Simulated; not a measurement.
# BaAs2Rh2O8, a composed functional: a self-consistent calculation at fixed positions

Program: an electronic-structure code (development build), plane waves with its own PAW datasets. The cell is a known structure type with other elements put in, then strained and with its atoms displaced. It was generated, and needn't be a real material.

## Input

Lengths are in Å, energies in eV and positions fractional. Keys for the starting density, mixing and convergence are left out.

```yaml
crystal:
  lattice:
    - [5.016451, -0.011792, -0.045309]
    - [-2.518437, 4.407815, -0.013674]
    - [-2.583739, 1.406441, 7.924213]
  atoms:
    - { symbol: Ba, position: [0.962553, 0.946889, 0.979131] }
    - { symbol: As, position: [0.421147, 0.564185, 0.279341] }
    - { symbol: As, position: [0.613148, 0.426349, 0.745366] }
    - { symbol: Rh, position: [0.17613, 0.792525, 0.496834] }
    - { symbol: Rh, position: [0.843821, 0.172793, 0.477781] }
    - { symbol: O, position: [0.340556, 0.698262, 0.043662] }
    - { symbol: O, position: [0.632726, 0.298191, 0.944324] }
    - { symbol: O, position: [0.38045, 0.196568, 0.319525] }
    - { symbol: O, position: [0.808305, 0.901287, 0.343135] }
    - { symbol: O, position: [0.081227, 0.506934, 0.367461] }
    - { symbol: O, position: [0.557176, 0.802102, 0.660128] }
    - { symbol: O, position: [0.14791, 0.02605, 0.654557] }
    - { symbol: O, position: [0.906188, 0.48356, 0.676123] }
kpoints:
  mp_grid: { grid: [4, 4, 3], shift: [0.5, 0.0, 0.0] }
magnetization:
  spin_polarized: false
scf:
  occupations: { method: fermi_dirac, width: 0.0981 }
  lower_state_search: "off"
hamiltonian:
  pseudopotentials: { kind: paw }
  xc: { exchange: slater, correlation: none }
basis:
  ecutwfc: 420
```

## Result

- Free energy: -31654.4058 eV per cell, -2434.9543 eV per atom (its zero depends on the PAW datasets)
- Energy extrapolated to zero smearing: -31654.3451 eV per cell
- Valence electrons: 122
- k-points at the start of the run: 24
- Spin: not polarised

Electrons near each atom are the smooth valence density's integral over a sphere (radii in Å: Ba 1.40, As 1.40, Rh 1.40, O 0.95). The spheres may overlap, only waves up to 11 Å⁻¹ are summed, and the values aren't ionic charges.

| Atom | Electrons |
|---|---|
| Ba 1 | 7.30 |
| As 2 | 15.23 |
| As 3 | 16.12 |
| Rh 4 | 16.84 |
| Rh 5 | 17.02 |
| O 6 | 5.52 |
| O 7 | 5.75 |
| O 8 | 5.68 |
| O 9 | 5.64 |
| O 10 | 5.92 |
| O 11 | 5.61 |
| O 12 | 5.49 |
| O 13 | 5.79 |

Long-wave Fourier components of the smooth valence density, as its integral over the cell times exp(-iG·r), in electrons:

| h k l | d, Å | Re | Im |
|---|---|---|---|
| 0 0 1 | 7.912 | -33.3 | -0.23 |
| 0 1 0 | 4.341 | -7.32 | 4.09 |
| 1 -1 -1 | 4.301 | -10.7 | -1.80 |
| 1 0 0 | 4.260 | -2.01 | 1.28 |
| 1 0 -1 | 4.115 | 0.96 | 1.63 |
| 0 1 1 | 4.104 | 0.19 | -2.09 |
| 1 -1 0 | 4.088 | -3.61 | -0.20 |
| 0 0 2 | 3.956 | 3.39 | 9.50 |
| 0 1 -1 | 3.564 | -12.2 | -1.16 |
| 1 -1 -2 | 3.530 | -23.0 | 3.48 |
| 1 0 1 | 3.468 | -29.2 | 3.63 |
| 1 0 -2 | 3.246 | 29.8 | -3.95 |
| 1 -1 1 | 3.202 | 32.0 | -8.29 |
| 0 1 2 | 3.201 | 34.2 | 1.79 |

This state isn't known to be the ground state.
